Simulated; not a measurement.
# KBr, PBE: a self-consistent calculation at fixed positions

Program: an electronic-structure code (development build), plane waves with its own PAW datasets. The cell is a known structure type with other elements put in, at an estimated volume. It was generated, and needn't be a real material.

## Input

Lengths are in Å, energies in eV and positions fractional. Keys for the starting density, mixing and convergence are left out.

```yaml
crystal:
  lattice:
    - [0.0, 3.363083, 3.363083]
    - [3.363083, 0.0, 3.363083]
    - [3.363083, 3.363083, 0.0]
  atoms:
    - { symbol: K, position: [0.0, 0.0, 0.0] }
    - { symbol: Br, position: [0.5, 0.5, 0.5] }
kpoints:
  mp_grid: { grid: [5, 5, 5], shift: [0.0, 0.0, 0.0] }
magnetization:
  spin_polarized: false
scf:
  occupations: { method: gaussian, width: 0.087 }
  lower_state_search: "off"
hamiltonian:
  pseudopotentials: { kind: paw }
  xc: pbe
basis:
  ecutwfc: 420
```

## Result

- Free energy: -4324.5038 eV per cell, -2162.2519 eV per atom (its zero depends on the PAW datasets)
- Energy extrapolated to zero smearing: -4324.5038 eV per cell
- Valence electrons: 16
- k-points at the start of the run: 10
- Spin: not polarised

Electrons near each atom are the smooth valence density's integral over a sphere (radii in Å: K 1.40, Br 1.40). The spheres may overlap, only waves up to 11 Å⁻¹ are summed, and the values aren't ionic charges.

| Atom | Electrons |
|---|---|
| K 1 | 7.81 |
| Br 2 | 6.09 |

Long-wave Fourier components of the smooth valence density, as its integral over the cell times exp(-iG·r), in electrons:

| h k l | d, Å | Re | Im |
|---|---|---|---|
| 0 0 1 | 3.883 | 1.86 | 0.00 |
| 0 1 0 | 3.883 | 1.86 | 0.00 |
| 1 0 0 | 3.883 | 1.86 | 0.00 |
| 1 1 1 | 3.883 | 1.86 | 0.00 |
| 0 1 1 | 3.363 | 9.08 | 0.00 |
| 1 0 1 | 3.363 | 9.08 | 0.00 |
| 1 1 0 | 3.363 | 9.08 | 0.00 |
| 0 1 -1 | 2.378 | 5.48 | 0.00 |
| 1 0 -1 | 2.378 | 5.48 | 0.00 |
| 1 1 2 | 2.378 | 5.48 | 0.00 |
| 1 2 1 | 2.378 | 5.48 | 0.00 |
| 1 -1 0 | 2.378 | 5.48 | 0.00 |
| 2 1 1 | 2.378 | 5.48 | 0.00 |
| 0 1 2 | 2.028 | 2.26 | 0.00 |

This state isn't known to be the ground state.
